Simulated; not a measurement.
# Co2CaB2, r2SCAN: a self-consistent calculation at fixed positions

Program: an electronic-structure code (development build), plane waves with its own PAW datasets. The cell is a known structure type with other elements put in, then strained and with its atoms displaced. It was generated, and needn't be a real material.

## Input

Lengths are in Å, energies in eV and positions fractional. Keys for the starting density, mixing and convergence are left out.

```yaml
crystal:
  lattice:
    - [-0.002771, 3.488798, 0.008399]
    - [3.494556, -0.002771, 0.010145]
    - [1.732461, 1.731893, -4.6144]
  atoms:
    - { symbol: Co, position: [0.722494, 0.23727, 0.499249] }
    - { symbol: Co, position: [0.245776, 0.702505, 0.524004] }
    - { symbol: Ca, position: [0.003025, 0.007874, 0.006985] }
    - { symbol: B, position: [0.415046, 0.377414, 0.249169] }
    - { symbol: B, position: [0.645716, 0.592003, 0.777381] }
kpoints:
  mp_grid: { grid: [6, 6, 4], shift: [0.0, 0.5, 0.5] }
magnetization:
  spin_polarized: false
scf:
  occupations: { method: fermi_dirac }
  lower_state_search: "off"
hamiltonian:
  pseudopotentials: { kind: paw }
  xc: r2scan
basis:
  ecutwfc: 500
```

## Result

- Free energy: -12398.1058 eV per cell, -2479.6212 eV per atom (its zero depends on the PAW datasets)
- Energy extrapolated to zero smearing: -12398.0557 eV per cell
- Valence electrons: 50
- k-points at the start of the run: 72
- Spin: not polarised

Electrons near each atom are the smooth valence density's integral over a sphere (radii in Å: Co 1.39, Ca 1.40, B 1.15). The spheres may overlap, only waves up to 11 Å⁻¹ are summed, and the values aren't ionic charges.

| Atom | Electrons |
|---|---|
| Co 1 | 17.33 |
| Co 2 | 17.30 |
| Ca 3 | 8.73 |
| B 4 | 2.94 |
| B 5 | 2.84 |

Long-wave Fourier components of the smooth valence density, as its integral over the cell times exp(-iG·r), in electrons:

| h k l | d, Å | Re | Im |
|---|---|---|---|
| 0 0 1 | 4.624 | -21.6 | 1.80 |
| 0 1 0 | 3.275 | 0.77 | -1.09 |
| 1 0 0 | 3.269 | 1.87 | 0.15 |
| 0 1 1 | 3.263 | 4.70 | -0.50 |
| 1 0 1 | 3.259 | 7.87 | 0.36 |
| 1 -1 0 | 2.471 | -15.5 | 1.54 |
| 1 1 1 | 2.467 | -15.4 | -5.73 |
| 0 1 -1 | 2.318 | 9.13 | 1.18 |
| 1 0 -1 | 2.316 | 5.22 | -0.03 |
| 0 0 2 | 2.312 | 23.7 | -3.19 |
| 0 1 2 | 2.305 | 6.34 | -0.63 |
| 1 0 2 | 2.304 | 0.37 | -0.62 |
| 1 1 0 | 2.183 | 23.9 | 5.58 |
| 1 -1 1 | 2.180 | 23.7 | -3.31 |

This state isn't known to be the ground state.
